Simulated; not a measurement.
# LuC3H9, r2SCAN: a self-consistent calculation at fixed positions

Program: an electronic-structure code (development build), plane waves with its own PAW datasets. The system is an isolated atom, molecule or cluster in a periodic box.

## Input

Lengths are in Å, energies in eV and positions fractional. Keys for the starting density, mixing and convergence are left out.

```yaml
crystal:
  lattice:
    - [16.650946, 0.0, 0.0]
    - [0.0, 16.285517, 0.0]
    - [0.0, 0.0, 12.788925]
  atoms:
    - { symbol: Lu, position: [0.504364941, 0.489197912, 0.483754742] }
    - { symbol: C, position: [0.618858618, 0.400574932, 0.491317075] }
    - { symbol: H, position: [0.635576861, 0.381315497, 0.569907803] }
    - { symbol: H, position: [0.602460479, 0.336268299, 0.454814876] }
    - { symbol: H, position: [0.671111577, 0.422985432, 0.447673353] }
    - { symbol: C, position: [0.530494012, 0.631236204, 0.473404828] }
    - { symbol: H, position: [0.531729105, 0.658174366, 0.550022584] }
    - { symbol: H, position: [0.581762151, 0.649159872, 0.431676515] }
    - { symbol: H, position: [0.47528712, 0.663731701, 0.428206685] }
    - { symbol: C, position: [0.370110439, 0.435192951, 0.486055475] }
    - { symbol: H, position: [0.354391548, 0.430509343, 0.571793315] }
    - { symbol: H, position: [0.328888423, 0.472200127, 0.450563681] }
    - { symbol: H, position: [0.370424742, 0.373467637, 0.451144825] }
kpoints:
  mp_grid: { grid: [1, 1, 1], shift: [0.0, 0.0, 0.0] }
magnetization:
  spin_polarized: false
scf:
  occupations: { method: gaussian, width: 0.0383 }
  lower_state_search: "off"
hamiltonian:
  pseudopotentials: { kind: paw }
  xc: r2scan
basis:
  ecutwfc: 500
```

## Result

- Free energy: -15642.0482 eV per cell, -1203.2345 eV per atom (its zero depends on the PAW datasets)
- Energy extrapolated to zero smearing: -15642.0482 eV per cell
- Valence electrons: 46
- k-points at the start of the run: 1
- Spin: not polarised

Electrons near each atom are the smooth valence density's integral over a sphere (radii in Å: Lu 1.40, C 1.06, H 0.66). The spheres may overlap, only waves up to 11 Å⁻¹ are summed, and the values aren't ionic charges.

| Atom | Electrons |
|---|---|
| Lu 1 | 22.80 |
| C 2 | 4.32 |
| H 3 | 0.87 |
| H 4 | 0.77 |
| H 5 | 0.86 |
| C 6 | 4.38 |
| H 7 | 0.89 |
| H 8 | 0.92 |
| H 9 | 0.74 |
| C 10 | 4.44 |
| H 11 | 0.82 |
| H 12 | 0.96 |
| H 13 | 0.86 |

Long-wave Fourier components of the smooth valence density, as its integral over the cell times exp(-iG·r), in electrons:

| h k l | d, Å | Re | Im |
|---|---|---|---|
| 1 0 0 | 16.651 | -40.4 | 1.60 |
| 0 1 0 | 16.285 | -40.2 | -3.46 |
| 0 0 1 | 12.789 | -44.1 | -4.57 |
| 1 1 0 | 11.643 | 35.4 | 0.77 |
| 1 -1 0 | 11.643 | 35.6 | -1.89 |
| 1 0 1 | 10.143 | 38.9 | 2.59 |
| 1 0 -1 | 10.143 | 38.7 | -5.66 |
| 0 1 1 | 10.058 | 39.0 | 7.26 |
| 0 1 -1 | 10.058 | 38.3 | -0.47 |
| 1 1 1 | 8.609 | -34.7 | -4.18 |
| 1 1 -1 | 8.609 | -33.7 | 2.52 |
| 1 -1 1 | 8.609 | -34.0 | -1.71 |
| 1 -1 -1 | 8.609 | -34.6 | 5.58 |
| 2 0 0 | 8.325 | 27.7 | -3.61 |

This state isn't known to be the ground state.
